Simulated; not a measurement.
# B2Ru3La, PBE: a self-consistent calculation at fixed positions

Program: an electronic-structure code (development build), plane waves with its own PAW datasets. The cell is disordered. It was generated, and needn't be a real material.

## Input

Lengths are in Å, energies in eV and positions fractional. Keys for the starting density, mixing and convergence are left out.

```yaml
crystal:
  lattice:
    - [4.559268, -0.086328, 0.4872]
    - [-0.172644, 4.144714, -0.270239]
    - [-0.466175, 0.304238, 4.500835]
  atoms:
    - { symbol: B, position: [0.918827, 0.732202, 0.269425] }
    - { symbol: B, position: [0.888035, 0.278683, 0.957886] }
    - { symbol: Ru, position: [0.262978, 0.074346, 0.149344] }
    - { symbol: Ru, position: [0.730993, 0.268119, 0.389181] }
    - { symbol: Ru, position: [0.220967, 0.284244, 0.643498] }
    - { symbol: La, position: [0.65429, 0.761766, 0.79565] }
kpoints:
  mp_grid: { grid: [4, 4, 4], shift: [0.5, 0.0, 0.5] }
magnetization:
  spin_polarized: false
scf:
  occupations: { method: fermi_dirac, width: 0.013 }
  lower_state_search: "off"
hamiltonian:
  pseudopotentials: { kind: paw }
  xc: pbe
basis:
  ecutwfc: 420
```

## Result

- Free energy: -24194.1630 eV per cell, -4032.3605 eV per atom (its zero depends on the PAW datasets)
- Energy extrapolated to zero smearing: -24194.1621 eV per cell
- Valence electrons: 65
- k-points at the start of the run: 32
- Spin: not polarised

Electrons near each atom are the smooth valence density's integral over a sphere (radii in Å: B 1.15, Ru 1.40, La 1.40). The spheres may overlap, only waves up to 11 Å⁻¹ are summed, and the values aren't ionic charges.

| Atom | Electrons |
|---|---|
| B 1 | 2.79 |
| B 2 | 3.11 |
| Ru 3 | 15.58 |
| Ru 4 | 15.67 |
| Ru 5 | 15.54 |
| La 6 | 8.69 |

Long-wave Fourier components of the smooth valence density, as the integral over the cell of the density times exp(-iG·r), in electrons:

| h k l | d, Å | Re | Im |
|---|---|---|---|
| 1 0 0 | 4.576 | -0.65 | -4.41 |
| 0 0 1 | 4.535 | -6.33 | -3.33 |
| 0 1 0 | 4.148 | 6.71 | -23.0 |
| 1 0 1 | 3.225 | 2.63 | -6.24 |
| 1 0 -1 | 3.217 | -3.51 | -5.14 |
| 1 -1 0 | 3.181 | 6.23 | -5.46 |
| 0 1 1 | 3.071 | 2.70 | 2.88 |
| 0 1 -1 | 3.050 | 11.7 | 18.0 |
| 1 1 0 | 2.975 | -8.46 | -9.97 |
| 1 -1 -1 | 2.608 | 16.1 | -14.2 |
| 1 -1 1 | 2.600 | -9.81 | 6.59 |
| 1 1 1 | 2.495 | -7.07 | -15.0 |
| 1 1 -1 | 2.481 | -0.39 | 4.22 |
| 2 0 0 | 2.288 | -20.8 | -3.84 |

This state isn't known to be the ground state.
